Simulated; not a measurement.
# Li4Mn4O8, revPBE: a self-consistent calculation at fixed positions

Program: an electronic-structure code (development build), plane waves with its own PAW datasets. The cell matches entry 1513963 of the Crystallography Open Database, at 1.035 times its volume per atom.

## Input

Lengths are in Å, energies in eV and positions fractional. Keys for the starting density, mixing and convergence are left out.

```yaml
crystal:
  lattice:
    - [-2.85747062, 2.85747062, 4.67378299]
    - [2.85747062, -2.85747062, 4.67378299]
    - [2.85747062, 2.85747062, -4.67378299]
  atoms:
    - { symbol: Li, position: [0.5, 0.5, 0.0] }
    - { symbol: Li, position: [0.5, 0.0, 0.0] }
    - { symbol: Li, position: [0.0, 0.5, 0.5] }
    - { symbol: Li, position: [0.5, 0.5, 0.5] }
    - { symbol: Mn, position: [0.0, 0.0, 0.0] }
    - { symbol: Mn, position: [0.0, 0.5, 0.0] }
    - { symbol: Mn, position: [0.5, 0.0, 0.5] }
    - { symbol: Mn, position: [0.0, 0.0, 0.5] }
    - { symbol: O, position: [0.769, 0.252, 0.517] }
    - { symbol: O, position: [0.252, 0.235, 0.483] }
    - { symbol: O, position: [0.235, 0.252, 0.983] }
    - { symbol: O, position: [0.252, 0.769, 0.017] }
    - { symbol: O, position: [0.231, 0.748, 0.483] }
    - { symbol: O, position: [0.748, 0.231, 0.983] }
    - { symbol: O, position: [0.765, 0.748, 0.017] }
    - { symbol: O, position: [0.748, 0.765, 0.517] }
kpoints:
  mp_grid: { grid: [4, 4, 5], shift: [0.5, 0.5, 0.5] }
magnetization:
  spin_polarized: false
scf:
  occupations: { method: fermi_dirac }
  lower_state_search: "off"
hamiltonian:
  pseudopotentials: { kind: paw }
  xc: revpbe
basis:
  ecutwfc: 420
```

## Result

- Free energy: -20982.6516 eV per cell, -1311.4157 eV per atom (its zero depends on the PAW datasets)
- Energy extrapolated to zero smearing: -20982.2574 eV per cell
- Valence electrons: 120
- k-points at the start of the run: 26
- Spin: not polarised

Electrons near each atom are the smooth valence density's integral over a sphere (radii in Å: Li 1.40, Mn 1.40, O 0.95). The spheres may overlap, only waves up to 11 Å⁻¹ are summed, and the values aren't ionic charges.

| Atom | Electrons |
|---|---|
| Li 1 | 3.18 |
| Li 2 | 3.18 |
| Li 3 | 3.18 |
| Li 4 | 3.18 |
| Mn 5 | 15.05 |
| Mn 6 | 15.05 |
| Mn 7 | 15.05 |
| Mn 8 | 15.05 |
| O 9 | 5.67 |
| O 10 | 5.67 |
| O 11 | 5.67 |
| O 12 | 5.67 |
| O 13 | 5.67 |
| O 14 | 5.67 |
| O 15 | 5.67 |
| O 16 | 5.67 |

Long-wave Fourier components of the smooth valence density, as its integral over the cell times exp(-iG·r), in electrons:

| h k l | d, Å | Re | Im |
|---|---|---|---|
| 0 1 0 | 4.876 | 22.7 | 0.00 |
| 0 1 -1 | 4.876 | -22.7 | 0.00 |
| 1 0 0 | 4.876 | 22.7 | 0.00 |
| 1 0 -1 | 4.876 | 22.7 | 0.00 |
| 0 2 -1 | 3.057 | 0.12 | 0.00 |
| 1 1 0 | 3.057 | -0.12 | 0.00 |
| 1 1 -2 | 3.057 | 0.12 | 0.00 |
| 2 0 -1 | 3.057 | -0.12 | 0.00 |
| 1 -1 1 | 2.857 | -0.38 | 0.00 |
| 1 -1 -1 | 2.857 | 0.38 | 0.00 |
| 1 2 -2 | 2.736 | 18.4 | 0.00 |
| 1 2 -1 | 2.736 | 18.4 | 0.00 |
| 2 1 -2 | 2.736 | 18.4 | 0.00 |
| 2 1 -1 | 2.736 | -18.4 | 0.00 |

This state isn't known to be the ground state.
